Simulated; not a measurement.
# Si2SrAu2, PBE: a self-consistent calculation at fixed positions

Program: an electronic-structure code (development build), plane waves with its own PAW datasets. The cell is a known structure type with other elements put in, then strained and with its atoms displaced. It was generated, and needn't be a real material.

## Input

Lengths are in Å, energies in eV and positions fractional. Keys for the starting density, mixing and convergence are left out.

```yaml
crystal:
  lattice:
    - [-0.008366, 4.52563, 0.005439]
    - [4.508073, -0.008366, -0.013185]
    - [2.26496, 2.252401, -5.183652]
  atoms:
    - { symbol: Si, position: [0.394371, 0.382178, 0.211506] }
    - { symbol: Si, position: [0.641942, 0.631453, 0.777986] }
    - { symbol: Sr, position: [0.036441, 0.0353, 0.992486] }
    - { symbol: Au, position: [0.717725, 0.222851, 0.504892] }
    - { symbol: Au, position: [0.252788, 0.767268, 0.491276] }
kpoints:
  mp_grid: { grid: [4, 5, 4], shift: [0.5, 0.0, 0.0] }
magnetization:
  spin_polarized: false
scf:
  occupations: { method: fermi_dirac }
  lower_state_search: "off"
hamiltonian:
  pseudopotentials: { kind: paw }
  xc: pbe
basis:
  ecutwfc: 420
```

## Result

- Free energy: -31116.6595 eV per cell, -6223.3319 eV per atom (its zero depends on the PAW datasets)
- Energy extrapolated to zero smearing: -31116.6338 eV per cell
- Valence electrons: 56
- k-points at the start of the run: 40
- Spin: not polarised

Electrons near each atom are the smooth valence density's integral over a sphere (radii in Å: Si 1.40, Sr 1.40, Au 1.40). The spheres may overlap, only waves up to 11 Å⁻¹ are summed, and the values aren't ionic charges.

| Atom | Electrons |
|---|---|
| Si 1 | 3.39 |
| Si 2 | 3.42 |
| Sr 3 | 8.06 |
| Au 4 | 17.87 |
| Au 5 | 17.86 |

Long-wave Fourier components of the smooth valence density, as its integral over the cell times exp(-iG·r), in electrons:

| h k l | d, Å | Re | Im |
|---|---|---|---|
| 0 0 1 | 5.180 | -23.5 | 0.00 |
| 1 0 0 | 4.151 | 0.02 | -1.42 |
| 1 0 1 | 4.144 | 4.72 | -0.67 |
| 0 1 1 | 4.142 | -0.04 | -1.20 |
| 0 1 0 | 4.125 | 7.27 | -1.15 |
| 1 -1 0 | 3.200 | -17.2 | -1.75 |
| 1 1 1 | 3.188 | -17.0 | -5.54 |
| 0 1 2 | 2.749 | 5.70 | -0.44 |
| 1 0 -1 | 2.748 | 7.97 | -0.96 |
| 1 0 2 | 2.742 | 4.02 | -0.62 |
| 0 1 -1 | 2.734 | 0.77 | -1.21 |
| 1 -1 -1 | 2.729 | 25.8 | 0.81 |
| 1 1 2 | 2.718 | 25.2 | 1.64 |
| 1 -1 1 | 2.715 | 25.5 | 1.71 |

This state isn't known to be the ground state.
